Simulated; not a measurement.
# BaCu2Sn2, r2SCAN: a self-consistent calculation at fixed positions

Program: an electronic-structure code (development build), plane waves with its own PAW datasets. The cell is a known structure type with other elements put in, then strained and with its atoms displaced. It was generated, and needn't be a real material.

## Input

Lengths are in Å, energies in eV and positions fractional. Keys for the starting density, mixing and convergence are left out.

```yaml
crystal:
  lattice:
    - [-0.030365, 4.637756, 0.002843]
    - [4.572492, -0.030365, 0.01955]
    - [2.247998, 2.300341, -5.389188]
  atoms:
    - { symbol: Ba, position: [0.941396, 0.937241, 0.010356] }
    - { symbol: Cu, position: [0.735092, 0.244266, 0.452788] }
    - { symbol: Cu, position: [0.276731, 0.762635, 0.526786] }
    - { symbol: Sn, position: [0.329266, 0.29955, 0.310783] }
    - { symbol: Sn, position: [0.611846, 0.653712, 0.691973] }
kpoints:
  mp_grid: { grid: [4, 4, 4], shift: [0.0, 0.0, 0.5] }
magnetization:
  spin_polarized: false
scf:
  occupations: { method: fermi_dirac }
  lower_state_search: "off"
hamiltonian:
  pseudopotentials: { kind: paw }
  xc: r2scan
basis:
  ecutwfc: 500
```

## Result

- Free energy: -31304.1392 eV per cell, -6260.8278 eV per atom (its zero depends on the PAW datasets)
- Energy extrapolated to zero smearing: -31304.0966 eV per cell
- Valence electrons: 76
- k-points at the start of the run: 32
- Spin: not polarised

Electrons near each atom are the smooth valence density's integral over a sphere (radii in Å: Ba 1.40, Cu 1.40, Sn 1.40). The spheres may overlap, only waves up to 11 Å⁻¹ are summed, and the values aren't ionic charges.

| Atom | Electrons |
|---|---|
| Ba 1 | 7.41 |
| Cu 2 | 18.76 |
| Cu 3 | 19.00 |
| Sn 4 | 12.51 |
| Sn 5 | 12.58 |

Long-wave Fourier components of the smooth valence density, as its integral over the cell times exp(-iG·r), in electrons:

| h k l | d, Å | Re | Im |
|---|---|---|---|
| 0 0 1 | 5.400 | -35.3 | -2.55 |
| 1 0 0 | 4.263 | -12.0 | -0.23 |
| 1 0 1 | 4.259 | 6.96 | 0.19 |
| 0 1 0 | 4.223 | -2.13 | 0.74 |
| 0 1 1 | 4.197 | -18.1 | -0.53 |
| 1 -1 0 | 3.277 | -9.21 | 1.02 |
| 1 1 1 | 3.235 | -8.13 | 7.86 |
| 1 0 -1 | 2.846 | 14.5 | 4.43 |
| 1 0 2 | 2.842 | 2.21 | 1.85 |
| 0 1 -1 | 2.840 | 22.9 | 3.32 |
| 0 1 2 | 2.817 | 31.2 | 4.14 |
| 1 -1 1 | 2.808 | 21.3 | 0.78 |
| 1 -1 -1 | 2.795 | 28.5 | -2.21 |
| 1 1 0 | 2.783 | 23.7 | -1.74 |

This state isn't known to be the ground state.
